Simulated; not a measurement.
# In2Nb2S8, a composed functional: a self-consistent calculation at fixed positions

Program: an electronic-structure code (development build), plane waves with its own PAW datasets. The cell is a known structure type with other elements put in, at an estimated volume. It was generated, and needn't be a real material.

## Input

Lengths are in Å, energies in eV and positions fractional. Keys for the starting density, mixing and convergence are left out.

```yaml
crystal:
  lattice:
    - [6.241613, 0.0, 0.0]
    - [0.0, 7.002279, 0.0]
    - [-0.115708, 0.0, 5.866145]
  atoms:
    - { symbol: In, position: [0.25, 0.3175, 0.5] }
    - { symbol: In, position: [0.75, 0.6825, 0.5] }
    - { symbol: Nb, position: [0.25, 0.8221, 0.0] }
    - { symbol: Nb, position: [0.75, 0.1779, 0.0] }
    - { symbol: S, position: [0.901, 0.382, 0.26] }
    - { symbol: S, position: [0.599, 0.382, 0.74] }
    - { symbol: S, position: [0.099, 0.618, 0.74] }
    - { symbol: S, position: [0.401, 0.618, 0.26] }
    - { symbol: S, position: [0.438, 0.102, 0.217] }
    - { symbol: S, position: [0.062, 0.102, 0.783] }
    - { symbol: S, position: [0.562, 0.898, 0.783] }
    - { symbol: S, position: [0.938, 0.898, 0.217] }
kpoints:
  mp_grid: { grid: [3, 3, 3], shift: [0.0, 0.0, 0.0] }
magnetization:
  spin_polarized: false
scf:
  occupations: { method: fermi_dirac, width: 0.0874 }
  lower_state_search: "off"
hamiltonian:
  pseudopotentials: { kind: paw }
  xc:
    exchange: { pbe: { weight: 1.0, kappa: 0.554, mu: 0.1932 } }
    correlation: { pbe: { weight: 1.0, beta: 0.0696 } }
basis:
  ecutwfc: 420
```

## Result

- Free energy: -27359.5948 eV per cell, -2279.9662 eV per atom (its zero depends on the PAW datasets)
- Energy extrapolated to zero smearing: -27359.5801 eV per cell
- Valence electrons: 100
- k-points at the start of the run: 10
- Spin: not polarised

Electrons near each atom are the smooth valence density's integral over a sphere (radii in Å: In 1.40, Nb 1.40, S 1.32). The spheres may overlap, only waves up to 11 Å⁻¹ are summed, and the values aren't ionic charges.

| Atom | Electrons |
|---|---|
| In 1 | 11.41 |
| In 2 | 11.41 |
| Nb 3 | 11.52 |
| Nb 4 | 11.52 |
| S 5 | 5.39 |
| S 6 | 5.39 |
| S 7 | 5.39 |
| S 8 | 5.39 |
| S 9 | 5.38 |
| S 10 | 5.38 |
| S 11 | 5.38 |
| S 12 | 5.38 |

Long-wave Fourier components of the smooth valence density, as its integral over the cell times exp(-iG·r), in electrons:

| h k l | d, Å | Re | Im |
|---|---|---|---|
| 0 1 0 | 7.002 | 1.78 | 0.00 |
| 0 0 1 | 5.866 | 2.28 | 0.00 |
| 1 1 0 | 4.659 | 1.89 | 0.00 |
| 1 -1 0 | 4.659 | -1.89 | 0.00 |
| 0 1 1 | 4.497 | 19.6 | 0.00 |
| 0 1 -1 | 4.497 | 19.6 | 0.00 |
| 1 1 -1 | 3.675 | 29.4 | 0.00 |
| 1 -1 -1 | 3.675 | -29.4 | 0.00 |
| 1 1 1 | 3.622 | 28.9 | 0.00 |
| 1 -1 1 | 3.622 | -28.9 | 0.00 |
| 0 2 0 | 3.501 | -16.0 | 0.00 |
| 2 0 0 | 3.120 | -17.9 | 0.00 |
| 1 2 0 | 3.053 | 12.0 | 0.00 |
| 1 -2 0 | 3.053 | -12.0 | 0.00 |

This state isn't known to be the ground state.
